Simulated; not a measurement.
# CF6Zn, r2SCAN: a self-consistent calculation at fixed positions

Program: an electronic-structure code (development build), plane waves with its own PAW datasets. The cell is a slab in vacuum. It was generated, and needn't be a real material.

## Input

Lengths are in Å, energies in eV and positions fractional. Keys for the starting density, mixing and convergence are left out.

```yaml
crystal:
  lattice:
    - [4.816599, 0.0, 0.0]
    - [-2.288843, -4.42726, 0.0]
    - [0.0, 0.0, 11.190854]
  atoms:
    - { symbol: C, position: [0.877838, 0.216774, 0.334294] }
    - { symbol: F, position: [0.272623, 0.746765, 0.015939] }
    - { symbol: F, position: [0.177956, 0.561003, 0.244] }
    - { symbol: F, position: [0.749106, 0.663123, 0.126874] }
    - { symbol: F, position: [0.091756, 0.00375, 0.291728] }
    - { symbol: F, position: [0.174012, 0.190425, 0.072699] }
    - { symbol: F, position: [0.594322, 0.086916, 0.18995] }
    - { symbol: Zn, position: [0.168721, 0.869309, 0.152999] }
kpoints:
  mp_grid: { grid: [4, 4, 1], shift: [0.0, 0.0, 0.0] }
magnetization:
  spin_polarized: false
scf:
  occupations: { method: fermi_dirac }
  lower_state_search: "off"
hamiltonian:
  pseudopotentials: { kind: paw }
  xc: r2scan
basis:
  ecutwfc: 500
```

## Result

- Free energy: -8421.0473 eV per cell, -1052.6309 eV per atom (its zero depends on the PAW datasets)
- Energy extrapolated to zero smearing: -8420.9005 eV per cell
- Valence electrons: 58
- k-points at the start of the run: 10
- Spin: not polarised

Electrons near each atom are the smooth valence density's integral over a sphere (radii in Å: C 1.06, F 0.96, Zn 1.40). The spheres may overlap, only waves up to 11 Å⁻¹ are summed, and the values aren't ionic charges.

| Atom | Electrons |
|---|---|
| C 1 | 2.73 |
| F 2 | 6.56 |
| F 3 | 6.62 |
| F 4 | 6.57 |
| F 5 | 6.67 |
| F 6 | 6.55 |
| F 7 | 6.60 |
| Zn 8 | 13.24 |

Long-wave Fourier components of the smooth valence density, as its integral over the cell times exp(-iG·r), in electrons:

| h k l | d, Å | Re | Im |
|---|---|---|---|
| 0 0 1 | 11.191 | 23.8 | -41.1 |
| 0 0 2 | 5.595 | -11.7 | -21.7 |
| 0 1 0 | 4.427 | 11.8 | 9.17 |
| 1 0 0 | 4.279 | 11.2 | -17.3 |
| 1 -1 0 | 4.183 | -4.38 | -7.24 |
| 0 1 1 | 4.117 | 7.74 | -0.70 |
| 0 1 -1 | 4.117 | -1.38 | 18.2 |
| 1 0 1 | 3.997 | -9.00 | -19.4 |
| 1 0 -1 | 3.997 | 9.52 | -0.90 |
| 1 -1 1 | 3.918 | -7.60 | -2.86 |
| 1 -1 -1 | 3.918 | 4.51 | -8.42 |
| 0 0 3 | 3.730 | -5.74 | -1.36 |
| 0 1 2 | 3.472 | 3.68 | -2.76 |
| 0 1 -2 | 3.472 | -12.2 | 5.11 |

This state isn't known to be the ground state.
